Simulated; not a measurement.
# Ce2I3Cd, a composed functional: a self-consistent calculation at fixed positions

Program: an electronic-structure code (development build), plane waves with its own PAW datasets. The cell is a crystal's, with a point defect. It was generated, and needn't be a real material.

## Input

Lengths are in Å, energies in eV and positions fractional. Keys for the starting density, mixing and convergence are left out.

```yaml
crystal:
  lattice:
    - [-0.002986, 4.528924, 4.532725]
    - [4.512829, 0.001566, 4.528173]
    - [4.515041, 4.526585, -0.000647]
  atoms:
    - { symbol: Ce, position: [0.998565, 0.999978, 0.999625] }
    - { symbol: Ce, position: [0.254796, 0.239995, 0.239208] }
    - { symbol: I, position: [0.621371, 0.625363, 0.63019] }
    - { symbol: I, position: [0.123727, 0.625972, 0.629025] }
    - { symbol: Cd, position: [0.626105, 0.624756, 0.114239] }
    - { symbol: I, position: [0.61894, 0.130453, 0.619647] }
kpoints:
  mp_grid: { grid: [4, 4, 4], shift: [0.5, 0.0, 0.0] }
magnetization:
  spin_polarized: false
scf:
  occupations: { method: fermi_dirac, width: 0.0455 }
  lower_state_search: "off"
hamiltonian:
  pseudopotentials: { kind: paw }
  xc:
    exchange: { pbe: { weight: 1.0, kappa: 1.147, mu: 0.1231 } }
    correlation: lda
basis:
  ecutwfc: 420
```

## Result

- Free energy: -43764.6410 eV per cell, -7294.1068 eV per atom (its zero depends on the PAW datasets)
- Energy extrapolated to zero smearing: -43764.5458 eV per cell
- Valence electrons: 95
- k-points at the start of the run: 32
- Spin: not polarised

Electrons near each atom are the smooth valence density's integral over a sphere (radii in Å: Ce 1.40, I 1.40, Cd 1.40). The spheres may overlap, only waves up to 11 Å⁻¹ are summed, and the values aren't ionic charges.

| Atom | Electrons |
|---|---|
| Ce 1 | 9.29 |
| Ce 2 | 9.29 |
| I 3 | 15.19 |
| I 4 | 15.19 |
| Cd 5 | 18.74 |
| I 6 | 15.19 |

Long-wave Fourier components of the smooth valence density, as its integral over the cell times exp(-iG·r), in electrons:

| h k l | d, Å | Re | Im |
|---|---|---|---|
| 1 0 0 | 5.228 | -14.5 | 13.5 |
| 0 0 1 | 5.224 | -7.55 | 10.3 |
| 1 1 1 | 5.223 | -13.6 | -14.8 |
| 0 1 0 | 5.221 | -13.6 | 13.6 |
| 1 1 0 | 4.531 | 0.11 | -3.49 |
| 1 0 1 | 4.527 | 0.05 | 3.11 |
| 0 1 1 | 4.515 | -1.95 | 2.29 |
| 2 1 1 | 3.204 | 13.4 | 2.10 |
| 0 1 -1 | 3.201 | 6.92 | 2.16 |
| 1 0 -1 | 3.200 | 6.83 | 0.84 |
| 1 -1 0 | 3.197 | 13.5 | -1.21 |
| 1 1 2 | 3.197 | 6.82 | -0.15 |
| 1 2 1 | 3.196 | 13.4 | 1.57 |
| 2 1 0 | 2.733 | 19.4 | 19.4 |

This state isn't known to be the ground state.
